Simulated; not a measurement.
# OF2, r2SCAN: a self-consistent calculation at fixed positions

Program: an electronic-structure code (development build), plane waves with its own PAW datasets. The system is an isolated atom, molecule or cluster in a periodic box.

## Input

Lengths are in Å, energies in eV and positions fractional. Keys for the starting density, mixing and convergence are left out.

```yaml
crystal:
  lattice:
    - [10.978209, 0.0, 0.0]
    - [0.0, 11.976557, 0.0]
    - [0.0, 0.0, 12.485013]
  atoms:
    - { symbol: O, position: [0.507675505, 0.54871496, 0.470126876] }
    - { symbol: F, position: [0.492324495, 0.45128504, 0.432906315] }
    - { symbol: F, position: [0.503111382, 0.538034092, 0.567093685] }
kpoints:
  mp_grid: { grid: [1, 1, 1], shift: [0.0, 0.0, 0.0] }
magnetization:
  spin_polarized: false
scf:
  occupations: { method: fermi_dirac }
  lower_state_search: "off"
hamiltonian:
  pseudopotentials: { kind: paw }
  xc: r2scan
basis:
  ecutwfc: 500
```

## Result

- Free energy: -2178.2680 eV per cell, -726.0893 eV per atom (its zero depends on the PAW datasets)
- Energy extrapolated to zero smearing: -2178.2680 eV per cell
- Valence electrons: 20
- k-points at the start of the run: 1
- Spin: not polarised

Electrons near each atom are the smooth valence density's integral over a sphere (radii in Å: O 0.95, F 0.96). The spheres may overlap, only waves up to 11 Å⁻¹ are summed, and the values aren't ionic charges.

| Atom | Electrons |
|---|---|
| O 1 | 6.49 |
| F 2 | 7.00 |
| F 3 | 7.12 |

Long-wave Fourier components of the smooth valence density, as its integral over the cell times exp(-iG·r), in electrons:

| h k l | d, Å | Re | Im |
|---|---|---|---|
| 0 0 1 | 12.485 | -18.3 | -1.11 |
| 0 1 0 | 11.977 | -18.8 | 1.31 |
| 1 0 0 | 10.978 | -19.5 | 0.08 |
| 0 1 1 | 8.643 | 16.1 | -0.31 |
| 0 1 -1 | 8.643 | 18.4 | -2.27 |
| 1 0 1 | 8.244 | 17.7 | 0.98 |
| 1 0 -1 | 8.244 | 18.0 | -1.16 |
| 1 1 0 | 8.093 | 18.1 | -1.35 |
| 1 -1 0 | 8.093 | 18.5 | 1.19 |
| 1 1 1 | 6.791 | -15.3 | 0.43 |
| 1 1 -1 | 6.791 | -17.9 | 2.24 |
| 1 -1 1 | 6.791 | -18.0 | -2.15 |
| 1 -1 -1 | 6.791 | -16.0 | -0.17 |
| 0 0 2 | 6.242 | 13.8 | 2.04 |

This state isn't known to be the ground state.
